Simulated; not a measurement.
# CsF3Pb, a composed functional: a self-consistent calculation at fixed positions

Program: an electronic-structure code (development build), plane waves with its own PAW datasets. The cell is strained, with displaced atoms. It was generated, and needn't be a real material.

## Input

Lengths are in Å, energies in eV and positions fractional. Keys for the starting density, mixing and convergence are left out.

```yaml
crystal:
  lattice:
    - [4.510952, -0.017834, -0.089896]
    - [-0.017834, 4.680642, 0.006496]
    - [-0.089896, 0.006496, 4.748955]
  atoms:
    - { symbol: Cs, position: [0.450088, 0.497187, 0.535615] }
    - { symbol: F, position: [0.532144, 0.009074, 0.970468] }
    - { symbol: F, position: [0.060361, 0.467269, 0.046983] }
    - { symbol: F, position: [0.987517, 0.96883, 0.503301] }
    - { symbol: Pb, position: [0.99114, 0.983442, 0.05154] }
kpoints:
  mp_grid: { grid: [2, 2, 2], shift: [0, 0, 0] }
magnetization:
  spin_polarized: false
scf:
  occupations: { method: gaussian, width: 0.0726 }
hamiltonian:
  pseudopotentials: { kind: paw }
  xc:
    exchange: pbe
    correlation: pbe
    exx: { coeff: 0.424, omega: 0.335 }
basis:
  ecutwfc: 420
```

## Result

The hybrid ran on the mesh above. Its free energy and density were then corrected to a 4×4×4 mesh, by adding the change that a PBE run showed between the two meshes.

- Free energy: -20018.9014 eV per cell, -4003.7803 eV per atom (its zero depends on the PAW datasets)
- Valence electrons: 44
- k-points at the start of the run: 8
- Spin: not polarised

Electrons near each atom are the smooth valence density's integral over a sphere (radii in Å: Cs 1.40, F 0.96, Pb 1.40). The spheres may overlap, only waves up to 11 Å⁻¹ are summed, and the values aren't ionic charges.

| Atom | Electrons |
|---|---|
| Cs 1 | 6.71 |
| F 2 | 6.80 |
| F 3 | 6.77 |
| F 4 | 6.78 |
| Pb 5 | 12.03 |

Long-wave Fourier components of the smooth valence density, as the integral over the cell of the density times exp(-iG·r), in electrons:

| h k l | d, Å | Re | Im |
|---|---|---|---|
| 0 0 1 | 4.746 | 10.6 | -2.58 |
| 0 1 0 | 4.681 | 11.3 | 0.58 |
| 1 0 0 | 4.508 | 11.2 | -1.74 |
| 0 1 1 | 3.337 | 5.83 | -2.22 |
| 1 0 -1 | 3.334 | 5.43 | 5.97 |
| 0 1 -1 | 3.328 | 5.85 | -1.22 |
| 1 -1 0 | 3.260 | 6.62 | 3.91 |
| 1 1 0 | 3.235 | 5.51 | 6.45 |
| 1 0 1 | 3.207 | 4.06 | -5.70 |
| 1 -1 -1 | 2.725 | -10.8 | 4.30 |
| 1 1 -1 | 2.706 | -11.0 | 1.96 |
| 1 -1 1 | 2.650 | -9.72 | 1.91 |
| 1 1 1 | 2.641 | -10.5 | 0.12 |
| 0 0 2 | 2.373 | 19.1 | -5.22 |

This state isn't known to be the ground state.
